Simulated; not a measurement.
# CrNaS2, BLYP: a self-consistent calculation at fixed positions

Program: an electronic-structure code (development build), plane waves with its own PAW datasets. The cell matches entry 1527169 of the Crystallography Open Database, at 0.968 times its volume per atom.

## Input

Lengths are in Å, energies in eV and positions fractional. Keys for the starting density, mixing and convergence are left out.

```yaml
crystal:
  lattice:
    - [6.79676151, 0.0, 0.0]
    - [5.89799616, 3.37781239, 0.0]
    - [5.89799616, 1.56933959, 2.9911192]
  atoms:
    - { symbol: Cr, position: [0.0, 0.0, 0.0] }
    - { symbol: Na, position: [0.5, 0.5, 0.5] }
    - { symbol: S, position: [0.264, 0.264, 0.264] }
    - { symbol: S, position: [0.736, 0.736, 0.736] }
kpoints:
  mp_grid: { grid: [6, 6, 6], shift: [0.0, 0.0, 0.0] }
magnetization:
  spin_polarized: false
scf:
  occupations: { method: fermi_dirac }
  lower_state_search: "off"
hamiltonian:
  pseudopotentials: { kind: paw }
  xc: blyp
basis:
  ecutwfc: 420
```

## Result

- Free energy: -6690.0880 eV per cell, -1672.5220 eV per atom (its zero depends on the PAW datasets)
- Energy extrapolated to zero smearing: -6689.9860 eV per cell
- Valence electrons: 35
- k-points at the start of the run: 32
- Spin: not polarised

Electrons near each atom are the smooth valence density's integral over a sphere (radii in Å: Cr 1.40, Na 1.40, S 1.32). The spheres may overlap, only waves up to 11 Å⁻¹ are summed, and the values aren't ionic charges.

| Atom | Electrons |
|---|---|
| Cr 1 | 13.39 |
| Na 2 | 8.37 |
| S 3 | 5.45 |
| S 4 | 5.45 |

Long-wave Fourier components of the smooth valence density, as its integral over the cell times exp(-iG·r), in electrons:

| h k l | d, Å | Re | Im |
|---|---|---|---|
| 1 1 1 | 6.490 | 7.07 | 0.00 |
| 2 2 2 | 3.245 | 11.4 | 0.00 |
| 1 0 0 | 2.991 | 2.26 | 0.00 |
| 0 0 1 | 2.991 | 2.26 | 0.00 |
| 0 1 0 | 2.991 | 2.26 | 0.00 |
| 0 1 1 | 2.890 | 10.7 | 0.00 |
| 1 0 1 | 2.890 | 10.7 | 0.00 |
| 1 1 0 | 2.890 | 10.7 | 0.00 |
| 2 1 1 | 2.571 | 18.2 | 0.00 |
| 1 1 2 | 2.571 | 18.2 | 0.00 |
| 1 2 1 | 2.571 | 18.2 | 0.00 |
| 2 1 2 | 2.390 | 0.54 | 0.00 |
| 1 2 2 | 2.390 | 0.54 | 0.00 |
| 2 2 1 | 2.390 | 0.54 | 0.00 |

This state isn't known to be the ground state.
